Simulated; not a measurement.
# CaAg4P2, PBE: a self-consistent calculation at fixed positions

Program: an electronic-structure code (development build), plane waves with its own PAW datasets. The cell is a known structure type with other elements put in, at an estimated volume. It was generated, and needn't be a real material.

## Input

Lengths are in Å, energies in eV and positions fractional. Keys for the starting density, mixing and convergence are left out.

```yaml
crystal:
  lattice:
    - [4.421078, 0.0, 0.0]
    - [-2.210539, 3.828769, 0.0]
    - [0.0, -2.552509, 7.781]
  atoms:
    - { symbol: Ca, position: [0.0, 0.0, 0.0] }
    - { symbol: Ag, position: [0.14193, 0.28386, 0.42579] }
    - { symbol: Ag, position: [0.85807, 0.71614, 0.57421] }
    - { symbol: Ag, position: [0.43502, 0.87004, 0.30506] }
    - { symbol: Ag, position: [0.56498, 0.12996, 0.69494] }
    - { symbol: P, position: [0.25457, 0.50914, 0.76371] }
    - { symbol: P, position: [0.74543, 0.49086, 0.23629] }
kpoints:
  mp_grid: { grid: [5, 5, 3], shift: [0.0, 0.5, 0.0] }
magnetization:
  spin_polarized: false
scf:
  occupations: { method: gaussian, width: 0.2127 }
  lower_state_search: "off"
hamiltonian:
  pseudopotentials: { kind: paw }
  xc: pbe
total_charge: 1
basis:
  ecutwfc: 420
```

## Result

- Free energy: -33704.6678 eV per cell, -4814.9525 eV per atom (its zero depends on the PAW datasets)
- Energy extrapolated to zero smearing: -33704.6382 eV per cell
- Valence electrons: 95
- k-points at the start of the run: 24
- Spin: not polarised

Electrons near each atom are the smooth valence density's integral over a sphere (radii in Å: Ca 1.40, Ag 1.40, P 1.39). The spheres may overlap, only waves up to 11 Å⁻¹ are summed, and the values aren't ionic charges.

| Atom | Electrons |
|---|---|
| Ca 1 | 8.29 |
| Ag 2 | 18.11 |
| Ag 3 | 18.11 |
| Ag 4 | 18.11 |
| Ag 5 | 18.11 |
| P 6 | 4.33 |
| P 7 | 4.33 |

Long-wave Fourier components of the smooth valence density, as its integral over the cell times exp(-iG·r), in electrons:

| h k l | d, Å | Re | Im |
|---|---|---|---|
| 0 0 1 | 7.781 | -34.1 | 0.00 |
| 0 0 2 | 3.890 | -3.74 | 0.00 |
| 1 0 0 | 3.778 | -1.97 | 0.00 |
| 1 -1 0 | 3.778 | -1.97 | 0.00 |
| 0 1 -1 | 3.778 | -1.97 | 0.00 |
| 0 1 0 | 3.638 | 14.9 | 0.00 |
| 1 0 -1 | 3.638 | 14.9 | 0.00 |
| 1 -1 1 | 3.638 | 14.9 | 0.00 |
| 1 0 1 | 3.201 | -15.9 | 0.00 |
| 1 -1 -1 | 3.201 | -15.9 | 0.00 |
| 0 1 -2 | 3.201 | -15.8 | 0.00 |
| 0 1 1 | 2.961 | 10.0 | 0.00 |
| 1 0 -2 | 2.961 | 10.0 | 0.00 |
| 1 -1 2 | 2.961 | 10.0 | 0.00 |

This state isn't known to be the ground state.
